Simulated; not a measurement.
# O10Zr6, r2SCAN: a self-consistent calculation at fixed positions

Program: an electronic-structure code (development build), plane waves with its own PAW datasets. The cell is a known structure type with other elements put in, at an estimated volume. It was generated, and needn't be a real material.

## Input

Lengths are in Å, energies in eV and positions fractional. Keys for the starting density, mixing and convergence are left out.

```yaml
crystal:
  lattice:
    - [5.066027, 0.0, 0.0]
    - [0.0, 9.741661, 0.0]
    - [0.0, 0.0, 3.858533]
  atoms:
    - { symbol: O, position: [0.303, 0.383, 0.5] }
    - { symbol: O, position: [0.697, 0.617, 0.5] }
    - { symbol: O, position: [0.803, 0.117, 0.5] }
    - { symbol: O, position: [0.197, 0.883, 0.5] }
    - { symbol: Zr, position: [0.0, 0.0, 0.0] }
    - { symbol: Zr, position: [0.5, 0.5, 0.0] }
    - { symbol: Zr, position: [0.353, 0.132, 0.5] }
    - { symbol: Zr, position: [0.647, 0.868, 0.5] }
    - { symbol: Zr, position: [0.853, 0.368, 0.5] }
    - { symbol: Zr, position: [0.147, 0.632, 0.5] }
    - { symbol: O, position: [0.0, 0.5, 0.0] }
    - { symbol: O, position: [0.5, 0.0, 0.0] }
    - { symbol: O, position: [0.119, 0.229, 0.0] }
    - { symbol: O, position: [0.881, 0.771, 0.0] }
    - { symbol: O, position: [0.619, 0.271, 0.0] }
    - { symbol: O, position: [0.381, 0.729, 0.0] }
kpoints:
  mp_grid: { grid: [4, 2, 5], shift: [0.0, 0.5, 0.0] }
magnetization:
  spin_polarized: false
scf:
  occupations: { method: fermi_dirac }
  lower_state_search: "off"
hamiltonian:
  pseudopotentials: { kind: paw }
  xc: r2scan
basis:
  ecutwfc: 500
```

## Result

- Free energy: -30869.5559 eV per cell, -1929.3472 eV per atom (its zero depends on the PAW datasets)
- Energy extrapolated to zero smearing: -30869.4920 eV per cell
- Valence electrons: 132
- k-points at the start of the run: 9
- Spin: not polarised

Electrons near each atom are the smooth valence density's integral over a sphere (radii in Å: O 0.95, Zr 1.40). The spheres may overlap, only waves up to 11 Å⁻¹ are summed, and the values aren't ionic charges.

| Atom | Electrons |
|---|---|
| O 1 | 5.66 |
| O 2 | 5.66 |
| O 3 | 5.66 |
| O 4 | 5.66 |
| Zr 5 | 10.01 |
| Zr 6 | 10.01 |
| Zr 7 | 9.78 |
| Zr 8 | 9.78 |
| Zr 9 | 9.78 |
| Zr 10 | 9.78 |
| O 11 | 5.67 |
| O 12 | 5.67 |
| O 13 | 5.61 |
| O 14 | 5.61 |
| O 15 | 5.61 |
| O 16 | 5.61 |

Long-wave Fourier components of the smooth valence density, as its integral over the cell times exp(-iG·r), in electrons:

| h k l | d, Å | Re | Im |
|---|---|---|---|
| 0 2 0 | 4.871 | 6.32 | 0.00 |
| 1 1 0 | 4.495 | -0.17 | 0.00 |
| 1 -1 0 | 4.495 | -0.17 | 0.00 |
| 0 0 1 | 3.858 | -4.05 | 0.00 |
| 1 2 0 | 3.511 | -6.73 | 0.00 |
| 1 -2 0 | 3.511 | 6.73 | 0.00 |
| 0 2 1 | 3.025 | 3.31 | 0.00 |
| 0 2 -1 | 3.025 | 3.31 | 0.00 |
| 1 1 1 | 2.928 | 9.21 | 0.00 |
| 1 1 -1 | 2.928 | 9.21 | 0.00 |
| 1 -1 1 | 2.928 | 9.21 | 0.00 |
| 1 -1 -1 | 2.928 | 9.21 | 0.00 |
| 1 3 0 | 2.734 | 3.85 | 0.00 |
| 1 -3 0 | 2.734 | 3.85 | 0.00 |

This state isn't known to be the ground state.
